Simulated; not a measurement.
# O3Sn2K2, a composed functional: a self-consistent calculation at fixed positions

Program: an electronic-structure code (development build), plane waves with its own PAW datasets. The cell is strained, with displaced atoms. It was generated, and needn't be a real material.

## Input

Lengths are in Å, energies in eV and positions fractional. Keys for the starting density, mixing and convergence are left out.

```yaml
crystal:
  lattice:
    - [2.89676, 1.559164, 4.851886]
    - [-3.125859, 1.580479, 4.988094]
    - [-0.09609, -3.783626, 5.15359]
  atoms:
    - { symbol: O, position: [0.991187, 0.001068, 0.492973] }
    - { symbol: O, position: [0.501886, 0.989308, 0.009092] }
    - { symbol: O, position: [0.009136, 0.496839, 0.980448] }
    - { symbol: Sn, position: [0.253234, 0.243404, 0.228426] }
    - { symbol: Sn, position: [0.744707, 0.759061, 0.77219] }
    - { symbol: K, position: [0.991124, 0.99417, 0.007237] }
    - { symbol: K, position: [0.493898, 0.514244, 0.49235] }
kpoints:
  mp_grid: { grid: [4, 4, 4], shift: [0.0, 0.5, 0.0] }
magnetization:
  spin_polarized: false
scf:
  occupations: { method: fermi_dirac, width: 0.0179 }
  lower_state_search: "off"
hamiltonian:
  pseudopotentials: { kind: paw }
  xc: { exchange: r2scan, correlation: pbesol }
basis:
  ecutwfc: 500
```

## Result

- Free energy: -16900.0816 eV per cell, -2414.2974 eV per atom (its zero depends on the PAW datasets)
- Energy extrapolated to zero smearing: -16900.0816 eV per cell
- Valence electrons: 64
- k-points at the start of the run: 32
- Spin: not polarised

Electrons near each atom are the smooth valence density's integral over a sphere (radii in Å: O 0.95, Sn 1.40, K 1.40). The spheres may overlap, only waves up to 11 Å⁻¹ are summed, and the values aren't ionic charges.

| Atom | Electrons |
|---|---|
| O 1 | 5.70 |
| O 2 | 5.70 |
| O 3 | 5.70 |
| Sn 4 | 12.25 |
| Sn 5 | 12.37 |
| K 6 | 7.83 |
| K 7 | 7.83 |

Long-wave Fourier components of the smooth valence density, as its integral over the cell times exp(-iG·r), in electrons:

| h k l | d, Å | Re | Im |
|---|---|---|---|
| 0 0 1 | 5.171 | 8.63 | -0.53 |
| 1 1 1 | 4.980 | -20.1 | -0.65 |
| 0 1 0 | 4.960 | 6.62 | 1.11 |
| 1 0 0 | 4.808 | 4.83 | 0.17 |
| 0 1 1 | 4.452 | -12.9 | -1.07 |
| 1 0 1 | 4.311 | -12.9 | 0.70 |
| 1 1 0 | 4.175 | -12.8 | 0.44 |
| 1 1 2 | 3.193 | 22.1 | 0.11 |
| 0 1 -1 | 3.077 | 22.2 | 0.93 |
| 1 0 -1 | 3.050 | 21.8 | -0.47 |
| 1 2 1 | 3.041 | 21.5 | -0.44 |
| 1 -1 0 | 3.009 | 21.8 | 2.02 |
| 2 1 1 | 2.927 | 21.0 | -0.12 |
| 0 1 2 | 2.721 | 0.02 | -1.21 |

This state isn't known to be the ground state.
